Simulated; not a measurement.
# Se4Th2, a composed functional: a self-consistent calculation at fixed positions

Program: an electronic-structure code (development build), plane waves with its own PAW datasets. The cell is a known structure type with other elements put in, at an estimated volume. It was generated, and needn't be a real material.

## Input

Lengths are in Å, energies in eV and positions fractional. Keys for the starting density, mixing and convergence are left out.

```yaml
crystal:
  lattice:
    - [0.0, 4.251689, 4.251689]
    - [4.251689, 0.0, 4.251689]
    - [4.251689, 4.251689, 0.0]
  atoms:
    - { symbol: Se, position: [0.625, 0.625, 0.625] }
    - { symbol: Se, position: [0.125, 0.625, 0.625] }
    - { symbol: Se, position: [0.625, 0.625, 0.125] }
    - { symbol: Se, position: [0.625, 0.125, 0.625] }
    - { symbol: Th, position: [0.0, 0.0, 0.0] }
    - { symbol: Th, position: [0.25, 0.25, 0.25] }
kpoints:
  mp_grid: { grid: [2, 2, 2], shift: [0, 0, 0] }
magnetization:
  spin_polarized: false
scf:
  occupations: { method: fermi_dirac }
hamiltonian:
  pseudopotentials: { kind: paw }
  xc: { exchange: pbe, correlation: pbe, exx: { coeff: 0.2 } }
basis:
  ecutwfc: 420
```

## Result

The hybrid ran on the mesh above. Its free energy and density were then corrected to a 4×4×4 mesh, by adding the change that a PBE run showed between the two meshes.

- Free energy: -48346.4285 eV per cell, -8057.7381 eV per atom (its zero depends on the PAW datasets)
- Valence electrons: 88
- k-points at the start of the run: 3
- Spin: not polarised

Electrons near each atom are the smooth valence density's integral over a sphere (radii in Å: Se 1.40, Th 1.40). The spheres may overlap, only waves up to 11 Å⁻¹ are summed, and the values aren't ionic charges.

| Atom | Electrons |
|---|---|
| Se 1 | 14.81 |
| Se 2 | 14.81 |
| Se 3 | 14.81 |
| Se 4 | 14.81 |
| Th 5 | 8.39 |
| Th 6 | 8.39 |

Long-wave Fourier components of the smooth valence density, as the integral over the cell of the density times exp(-iG·r), in electrons:

| h k l | d, Å | Re | Im |
|---|---|---|---|
| 0 0 1 | 4.909 | -11.8 | 11.8 |
| 0 1 0 | 4.909 | -11.8 | 11.8 |
| 1 0 0 | 4.909 | -11.8 | 11.8 |
| 1 1 1 | 4.909 | -11.8 | -11.8 |
| 0 1 -1 | 3.006 | 7.30 | 0.00 |
| 1 0 -1 | 3.006 | 7.30 | 0.00 |
| 1 1 2 | 3.006 | 7.30 | 0.00 |
| 1 2 1 | 3.006 | 7.30 | 0.00 |
| 1 -1 0 | 3.006 | 7.30 | 0.00 |
| 2 1 1 | 3.006 | 7.30 | 0.00 |
| 0 1 2 | 2.564 | 16.3 | 16.3 |
| 0 2 1 | 2.564 | 16.3 | 16.3 |
| 1 0 2 | 2.564 | 16.3 | 16.3 |
| 1 1 -1 | 2.564 | 16.3 | -16.3 |

This state isn't known to be the ground state.
